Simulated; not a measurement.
# Pb4Si4Ba2, HSE06: a self-consistent calculation at fixed positions

Program: an electronic-structure code (development build), plane waves with its own PAW datasets. The cell is a known structure type with other elements put in, then strained and with its atoms displaced. It was generated, and needn't be a real material.

## Input

Lengths are in Å, energies in eV and positions fractional. Keys for the starting density, mixing and convergence are left out.

```yaml
crystal:
  lattice:
    - [4.762637, -0.015237, 0.01776]
    - [-0.015237, 5.087684, -0.183449]
    - [0.043016, -0.444313, 11.852904]
  atoms:
    - { symbol: Pb, position: [0.022361, 0.499134, 0.870449] }
    - { symbol: Pb, position: [0.523315, 0.032821, 0.11869] }
    - { symbol: Si, position: [0.009483, 0.973747, 0.999756] }
    - { symbol: Si, position: [0.481788, 0.558672, 0.989437] }
    - { symbol: Si, position: [0.988089, 0.451289, 0.624093] }
    - { symbol: Si, position: [0.456566, 0.024517, 0.36872] }
    - { symbol: Ba, position: [0.984923, 0.526698, 0.224292] }
    - { symbol: Ba, position: [0.496675, 0.016814, 0.759244] }
    - { symbol: Pb, position: [0.050563, 0.973664, 0.502426] }
    - { symbol: Pb, position: [0.548449, 0.549059, 0.499322] }
kpoints:
  mp_grid: { grid: [3, 2, 1], shift: [0, 0, 0] }
magnetization:
  spin_polarized: false
scf:
  occupations: { method: gaussian, width: 0.0281 }
hamiltonian:
  pseudopotentials: { kind: paw }
  xc: hse06
basis:
  ecutwfc: 420
```

## Result

The hybrid ran on the mesh above. Its free energy and density were then corrected to a 4×4×2 mesh, by adding the change that a PBE run showed between the two meshes.

- Free energy: -62092.7416 eV per cell, -6209.2742 eV per atom (its zero depends on the PAW datasets)
- Valence electrons: 92
- k-points at the start of the run: 4
- Spin: not polarised

Electrons near each atom are the smooth valence density's integral over a sphere (radii in Å: Pb 1.40, Si 1.40, Ba 1.40). The spheres may overlap, only waves up to 11 Å⁻¹ are summed, and the values aren't ionic charges.

| Atom | Electrons |
|---|---|
| Pb 1 | 12.15 |
| Pb 2 | 12.13 |
| Si 3 | 3.07 |
| Si 4 | 3.08 |
| Si 5 | 3.11 |
| Si 6 | 3.09 |
| Ba 7 | 7.33 |
| Ba 8 | 7.33 |
| Pb 9 | 12.15 |
| Pb 10 | 12.08 |

Long-wave Fourier components of the smooth valence density, as its integral over the cell times exp(-iG·r), in electrons:

| h k l | d, Å | Re | Im |
|---|---|---|---|
| 0 0 1 | 11.829 | -3.47 | 1.03 |
| 0 0 2 | 5.915 | 15.2 | -1.29 |
| 0 1 0 | 5.077 | 0.42 | 3.40 |
| 0 1 -1 | 4.795 | -0.90 | 1.68 |
| 1 0 0 | 4.763 | 0.04 | -0.52 |
| 0 1 1 | 4.546 | -0.10 | -10.5 |
| 1 0 1 | 4.429 | 2.25 | 6.37 |
| 1 0 -1 | 4.407 | -2.18 | -5.93 |
| 0 1 -2 | 4.000 | 3.21 | 18.5 |
| 0 0 3 | 3.943 | -28.7 | -0.96 |
| 1 0 2 | 3.722 | 2.37 | 11.4 |
| 0 1 2 | 3.720 | -0.61 | -8.26 |
| 1 0 -2 | 3.697 | -4.07 | -12.4 |
| 1 -1 0 | 3.484 | -9.32 | -4.80 |

This state isn't known to be the ground state.
